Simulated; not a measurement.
# PrTe3Co, PBE +U with spin-orbit coupling: a self-consistent calculation at fixed positions

Program: an electronic-structure code (development build), plane waves with its own PAW datasets. The cell is a known structure type with other elements put in, then strained and with its atoms displaced. It was generated, and needn't be a real material.

## Input

Lengths are in Å, energies in eV and positions fractional. Keys for the starting density, mixing and convergence are left out.

```yaml
crystal:
  lattice:
    - [4.925157, -0.013392, 0.053611]
    - [-0.013392, 4.889193, 0.011298]
    - [0.053611, 0.011298, 4.86551]
  atoms:
    - { symbol: Pr, position: [0.028333, 0.01096, 0.007427], spin: 2, spin_axis: [0.01102, 0.00232, 0.99994] }
    - { symbol: Te, position: [0.479917, 0.511477, 0.994397] }
    - { symbol: Te, position: [0.993234, 0.514069, 0.501624] }
    - { symbol: Te, position: [0.508657, 0.993988, 0.505435] }
    - { symbol: Co, position: [0.511145, 0.485067, 0.495998], spin: -3, spin_axis: [0.01102, 0.00232, 0.99994] }
kpoints:
  mp_grid: { grid: [4, 4, 4], shift: [0.5, 0.0, 0.5] }
magnetization:
  noncollinear: true
  spin_orbit: true
scf:
  occupations: { method: fermi_dirac }
hamiltonian:
  pseudopotentials: { kind: paw_fr }
  xc: pbe
  hubbard:
    projectors: all-electron-ortho-atomic
    sites: [{ species: Co, l: d, u_eff: 2.85 }]
basis:
  ecutwfc: 420
```

## Result

- Free energy: -33015.4334 eV per cell, -6603.0867 eV per atom (its zero depends on the PAW datasets)
- Energy extrapolated to zero smearing: -33015.3102 eV per cell
- Valence electrons: 78
- k-points at the start of the run: 64
- Spin: spinor wavefunctions
- Total spin moment of the cell: about (-0.8, 0.1, 1.2) μB

Electrons near each atom are the smooth valence density's integral over a sphere (radii in Å: Pr 1.40, Te 1.40, Co 1.39). The spheres may overlap, only waves up to 11 Å⁻¹ are summed, and the values aren't ionic charges. The spin moments are the program's own, under a smooth weight round each atom that overlaps its neighbours', so an atom can show some of a neighbour's spin and they needn't add up to the total.

| Atom | Electrons | Spin moment (x, y, z), μB |
|---|---|---|
| Pr 1 | 10.40 | -1.08, 0.02, 1.59 |
| Te 2 | 14.31 | -0.02, -0.01, 0.02 |
| Te 3 | 14.30 | -0.02, -0.01, 0.02 |
| Te 4 | 14.31 | -0.02, -0.01, 0.03 |
| Co 5 | 17.33 | 0.51, 0.12, -0.70 |

Eigenvalues of the Hubbard occupation matrices (spin and orbital together):

- Co 5 3d: 0.36 0.40 0.82 0.83 0.94 0.95 0.95 0.96 0.96 0.96

Long-wave Fourier components of the smooth valence density, as its integral over the cell times exp(-iG·r), in electrons:

| h k l | d, Å | Re | Im |
|---|---|---|---|
| 1 0 0 | 4.924 | -18.8 | -0.97 |
| 0 1 0 | 4.889 | -18.7 | 0.51 |
| 0 0 1 | 4.865 | -18.8 | 0.21 |
| 1 0 1 | 3.499 | 9.64 | -5.18 |
| 1 -1 0 | 3.479 | 9.40 | -1.33 |
| 1 1 0 | 3.460 | 9.44 | -0.11 |
| 0 1 1 | 3.457 | 9.47 | 0.16 |
| 0 1 -1 | 3.440 | 9.65 | 0.35 |
| 1 0 -1 | 3.423 | 9.52 | -3.92 |
| 1 -1 1 | 2.846 | 19.4 | 2.93 |
| 1 1 1 | 2.845 | 19.5 | -2.28 |
| 1 -1 -1 | 2.814 | 19.4 | 4.17 |
| 1 1 -1 | 2.795 | 19.2 | -0.99 |
| 2 0 0 | 2.462 | 37.9 | -1.30 |

This state isn't known to be the ground state. An open f shell has many self-consistent states, and a run often ends in a higher one.
